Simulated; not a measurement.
# LiBa2OsO6, a composed functional: a self-consistent calculation at fixed positions

Program: an electronic-structure code (development build), plane waves with its own PAW datasets. The cell is strained, with displaced atoms. It was generated, and needn't be a real material.

## Input

Lengths are in Å, energies in eV and positions fractional. Keys for the starting density, mixing and convergence are left out.

```yaml
crystal:
  lattice:
    - [-0.022, 4.082168, 3.961118]
    - [4.005358, 0.010276, 3.928842]
    - [4.036608, 4.081143, -0.020974]
  atoms:
    - { symbol: Li, position: [0.520046, 0.514612, 0.498216] }
    - { symbol: Ba, position: [0.253884, 0.268522, 0.245289] }
    - { symbol: Ba, position: [0.759003, 0.759208, 0.745166] }
    - { symbol: Os, position: [0.001614, 0.979143, 0.992844] }
    - { symbol: O, position: [0.780239, 0.225766, 0.21999] }
    - { symbol: O, position: [0.248506, 0.779606, 0.226412] }
    - { symbol: O, position: [0.221575, 0.786291, 0.758153] }
    - { symbol: O, position: [0.773812, 0.20255, 0.755403] }
    - { symbol: O, position: [0.220372, 0.250397, 0.776416] }
    - { symbol: O, position: [0.751756, 0.762212, 0.27332] }
kpoints:
  mp_grid: { grid: [4, 4, 4], shift: [0.5, 0.5, 0.5] }
magnetization:
  spin_polarized: false
scf:
  occupations: { method: gaussian, width: 0.0274 }
  lower_state_search: "off"
hamiltonian:
  pseudopotentials: { kind: paw }
  xc: { exchange: { rpw86: 0.22, rpbe: 0.78 }, correlation: pbesol }
basis:
  ecutwfc: 420
```

## Result

- Free energy: -27025.3303 eV per cell, -2702.5330 eV per atom (its zero depends on the PAW datasets)
- Energy extrapolated to zero smearing: -27025.3293 eV per cell
- Valence electrons: 75
- k-points at the start of the run: 32
- Spin: not polarised

Electrons near each atom are the smooth valence density's integral over a sphere (radii in Å: Li 1.40, Ba 1.40, Os 1.40, O 0.95). The spheres may overlap, only waves up to 11 Å⁻¹ are summed, and the values aren't ionic charges.

| Atom | Electrons |
|---|---|
| Li 1 | 3.26 |
| Ba 2 | 7.42 |
| Ba 3 | 7.44 |
| Os 4 | 16.31 |
| O 5 | 5.71 |
| O 6 | 5.67 |
| O 7 | 5.85 |
| O 8 | 5.73 |
| O 9 | 5.68 |
| O 10 | 5.75 |

Long-wave Fourier components of the smooth valence density, as its integral over the cell times exp(-iG·r), in electrons:

| h k l | d, Å | Re | Im |
|---|---|---|---|
| 1 0 0 | 4.664 | 13.8 | 0.22 |
| 0 0 1 | 4.662 | 12.1 | 0.56 |
| 1 1 1 | 4.629 | 11.6 | 2.10 |
| 0 1 0 | 4.614 | 14.2 | 1.76 |
| 1 0 1 | 4.077 | 13.0 | 0.33 |
| 0 1 1 | 4.032 | 13.1 | 1.21 |
| 1 1 0 | 3.955 | 12.9 | 1.10 |
| 1 1 2 | 2.870 | 7.53 | -2.98 |
| 1 -1 0 | 2.863 | 8.63 | 0.95 |
| 2 1 1 | 2.843 | 7.53 | 0.42 |
| 1 0 -1 | 2.842 | 8.28 | -3.75 |
| 0 1 -1 | 2.835 | 7.92 | -2.13 |
| 1 2 1 | 2.805 | 7.01 | 2.95 |
| 2 0 1 | 2.452 | 6.60 | 0.90 |

This state isn't known to be the ground state.
